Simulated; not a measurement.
# Ir, a composed functional: a self-consistent calculation at fixed positions

Program: an electronic-structure code (development build), plane waves with its own PAW datasets. The cell is a known structure type with other elements put in, at an estimated volume. It was generated, and needn't be a real material.

## Input

Lengths are in Å, energies in eV and positions fractional. Keys for the starting density, mixing and convergence are left out.

```yaml
crystal:
  lattice:
    - [0.0, 1.950922, 1.950922]
    - [1.950922, 0.0, 1.950922]
    - [1.950922, 1.950922, 0.0]
  atoms:
    - { symbol: Ir, position: [0.0, 0.0, 0.0] }
kpoints:
  mp_grid: { grid: [8, 8, 8], shift: [0.0, 0.0, 0.0] }
magnetization:
  spin_polarized: false
scf:
  occupations: { method: fermi_dirac }
  lower_state_search: "off"
hamiltonian:
  pseudopotentials: { kind: paw }
  xc: { exchange: pbe, correlation: pbe }
basis:
  ecutwfc: 420
```

## Result

- Free energy: -11935.2591 eV per cell, -11935.2591 eV per atom (its zero depends on the PAW datasets)
- Energy extrapolated to zero smearing: -11935.2322 eV per cell
- Valence electrons: 17
- k-points at the start of the run: 29
- Spin: not polarised

Electrons near each atom are the smooth valence density's integral over a sphere (radii in Å: Ir 1.40). The spheres may overlap, only waves up to 11 Å⁻¹ are summed, and the values aren't ionic charges.

| Atom | Electrons |
|---|---|
| Ir 1 | 16.07 |

Long-wave Fourier components of the smooth valence density, as its integral over the cell times exp(-iG·r), in electrons:

| h k l | d, Å | Re | Im |
|---|---|---|---|
| 1 1 1 | 2.253 | 6.89 | 0.00 |
| 0 0 1 | 2.253 | 6.89 | 0.00 |
| 0 1 0 | 2.253 | 6.89 | 0.00 |
| 1 0 0 | 2.253 | 6.89 | 0.00 |
| 0 1 1 | 1.951 | 5.41 | 0.00 |
| 1 0 1 | 1.951 | 5.41 | 0.00 |
| 1 1 0 | 1.951 | 5.41 | 0.00 |
| 1 2 1 | 1.379 | 2.22 | 0.00 |
| 2 1 1 | 1.379 | 2.22 | 0.00 |
| 0 1 -1 | 1.379 | 2.22 | 0.00 |
| 1 0 -1 | 1.379 | 2.22 | 0.00 |
| 1 1 2 | 1.379 | 2.22 | 0.00 |
| 1 -1 0 | 1.379 | 2.22 | 0.00 |
| 1 2 0 | 1.177 | 1.12 | 0.00 |

This state isn't known to be the ground state.
